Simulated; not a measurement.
# NiF6Pt, RPBE: a self-consistent calculation at fixed positions

Program: an electronic-structure code (development build), plane waves with its own PAW datasets. The cell is a slab in vacuum. It was generated, and needn't be a real material.

## Input

Lengths are in Å, energies in eV and positions fractional. Keys for the starting density, mixing and convergence are left out.

```yaml
crystal:
  lattice:
    - [5.31252, 0.0, 0.0]
    - [2.246756, -4.304856, 0.0]
    - [0.0, 0.0, 20.61645409]
  atoms:
    - { symbol: Ni, position: [0.510283, 0.473903, 0.41229204] }
    - { symbol: F, position: [0.533807, 0.838359, 0.56261059] }
    - { symbol: F, position: [0.629527, 0.202786, 0.4886743] }
    - { symbol: F, position: [0.714069, 0.688588, 0.44999184] }
    - { symbol: F, position: [0.175502, 0.765437, 0.47536709] }
    - { symbol: F, position: [0.111793, 0.36394, 0.54065176] }
    - { symbol: F, position: [0.010686, 0.891857, 0.58770796] }
    - { symbol: Pt, position: [0.855338, 0.806987, 0.52111999] }
kpoints:
  mp_grid: { grid: [4, 4, 1], shift: [0.5, 0.0, 0.0] }
magnetization:
  spin_polarized: false
scf:
  occupations: { method: gaussian, width: 0.0138 }
  lower_state_search: "off"
hamiltonian:
  pseudopotentials: { kind: paw }
  xc: rpbe
efield:
  axis: 3
  dipole_correction: true
  amplitude: -0.093
basis:
  ecutwfc: 420
```

## Result

- Free energy: -23233.9335 eV per cell, -2904.2417 eV per atom (its zero depends on the PAW datasets)
- Energy extrapolated to zero smearing: -23233.9313 eV per cell
- Valence electrons: 78
- k-points at the start of the run: 8
- Spin: not polarised

Electrons near each atom are the smooth valence density's integral over a sphere (radii in Å: Ni 1.38, F 0.96, Pt 1.40). The spheres may overlap, only waves up to 11 Å⁻¹ are summed, and the values aren't ionic charges.

| Atom | Electrons |
|---|---|
| Ni 1 | 17.17 |
| F 2 | 6.69 |
| F 3 | 6.78 |
| F 4 | 6.80 |
| F 5 | 6.76 |
| F 6 | 6.63 |
| F 7 | 6.78 |
| Pt 8 | 18.42 |

Long-wave Fourier components of the smooth valence density, as its integral over the cell times exp(-iG·r), in electrons:

| h k l | d, Å | Re | Im |
|---|---|---|---|
| 0 0 1 | 20.616 | -72.4 | -2.47 |
| 0 0 2 | 10.308 | 57.2 | 3.65 |
| 0 0 3 | 6.872 | -36.6 | -2.85 |
| 0 0 4 | 5.154 | 16.1 | 0.19 |
| 1 0 0 | 4.710 | -4.95 | 13.9 |
| 1 0 1 | 4.591 | 4.55 | -1.73 |
| 1 0 -1 | 4.591 | 2.08 | -25.1 |
| 1 1 0 | 4.327 | 6.57 | 15.1 |
| 0 1 0 | 4.305 | -6.38 | 20.5 |
| 1 0 2 | 4.284 | -1.08 | -7.94 |
| 1 0 -2 | 4.284 | 3.13 | 31.7 |
| 1 1 1 | 4.235 | -5.31 | -23.6 |
| 1 1 -1 | 4.235 | -3.37 | -5.70 |
| 0 1 1 | 4.214 | 1.45 | -7.73 |

This state isn't known to be the ground state.
